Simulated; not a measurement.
# Cl6Rb2Lu2, r2SCAN: a self-consistent calculation at fixed positions

Program: an electronic-structure code (development build), plane waves with its own PAW datasets. The cell is a known structure type with other elements put in, then strained and with its atoms displaced. It was generated, and needn't be a real material.

## Input

Lengths are in Å, energies in eV and positions fractional. Keys for the starting density, mixing and convergence are left out.

```yaml
crystal:
  lattice:
    - [3.755705, 6.540704, -0.0162]
    - [-3.72006, 6.520125, -0.002594]
    - [-0.011351, -0.009052, 6.337705]
  atoms:
    - { symbol: Cl, position: [0.126542, 0.170401, 0.275074] }
    - { symbol: Cl, position: [0.875626, 0.297133, 0.756232] }
    - { symbol: Cl, position: [0.690276, 0.150162, 0.252267] }
    - { symbol: Cl, position: [0.816645, 0.867336, 0.772084] }
    - { symbol: Cl, position: [0.144285, 0.695837, 0.269742] }
    - { symbol: Cl, position: [0.298896, 0.846103, 0.727963] }
    - { symbol: Rb, position: [0.644194, 0.677879, 0.246032] }
    - { symbol: Rb, position: [0.346842, 0.340855, 0.76723] }
    - { symbol: Lu, position: [0.968002, 0.002419, 0.000691] }
    - { symbol: Lu, position: [0.022239, 0.998182, 0.479791] }
kpoints:
  mp_grid: { grid: [3, 3, 3], shift: [0.0, 0.0, 0.5] }
magnetization:
  spin_polarized: false
scf:
  occupations: { method: fermi_dirac, width: 0.1398 }
  lower_state_search: "off"
hamiltonian:
  pseudopotentials: { kind: paw }
  xc: r2scan
basis:
  ecutwfc: 500
```

## Result

- Free energy: -42563.9275 eV per cell, -4256.3927 eV per atom (its zero depends on the PAW datasets)
- Energy extrapolated to zero smearing: -42563.8209 eV per cell
- Valence electrons: 110
- k-points at the start of the run: 14
- Spin: not polarised

Electrons near each atom are the smooth valence density's integral over a sphere (radii in Å: Cl 1.28, Rb 1.40, Lu 1.40). The spheres may overlap, only waves up to 11 Å⁻¹ are summed, and the values aren't ionic charges.

| Atom | Electrons |
|---|---|
| Cl 1 | 6.41 |
| Cl 2 | 6.33 |
| Cl 3 | 6.35 |
| Cl 4 | 6.33 |
| Cl 5 | 6.36 |
| Cl 6 | 6.34 |
| Rb 7 | 7.43 |
| Rb 8 | 7.43 |
| Lu 9 | 23.25 |
| Lu 10 | 23.45 |

Long-wave Fourier components of the smooth valence density, as its integral over the cell times exp(-iG·r), in electrons:

| h k l | d, Å | Re | Im |
|---|---|---|---|
| 1 1 0 | 6.530 | 47.7 | 1.28 |
| 1 0 0 | 6.503 | 46.7 | 1.71 |
| 0 1 0 | 6.473 | 48.4 | -0.51 |
| 0 0 1 | 6.338 | -0.43 | -2.95 |
| 1 1 -1 | 4.554 | 2.30 | 11.1 |
| 1 0 -1 | 4.549 | -3.73 | 12.2 |
| 1 1 1 | 4.542 | -4.59 | 5.23 |
| 0 1 1 | 4.532 | 3.05 | -3.30 |
| 1 0 1 | 4.529 | 2.09 | 6.05 |
| 0 1 -1 | 4.525 | -3.98 | 1.21 |
| 2 1 0 | 3.771 | 38.4 | -1.60 |
| 1 2 0 | 3.753 | 40.1 | 1.30 |
| 1 -1 0 | 3.738 | 39.9 | 5.32 |
| 2 2 0 | 3.265 | 15.9 | 1.69 |

This state isn't known to be the ground state.
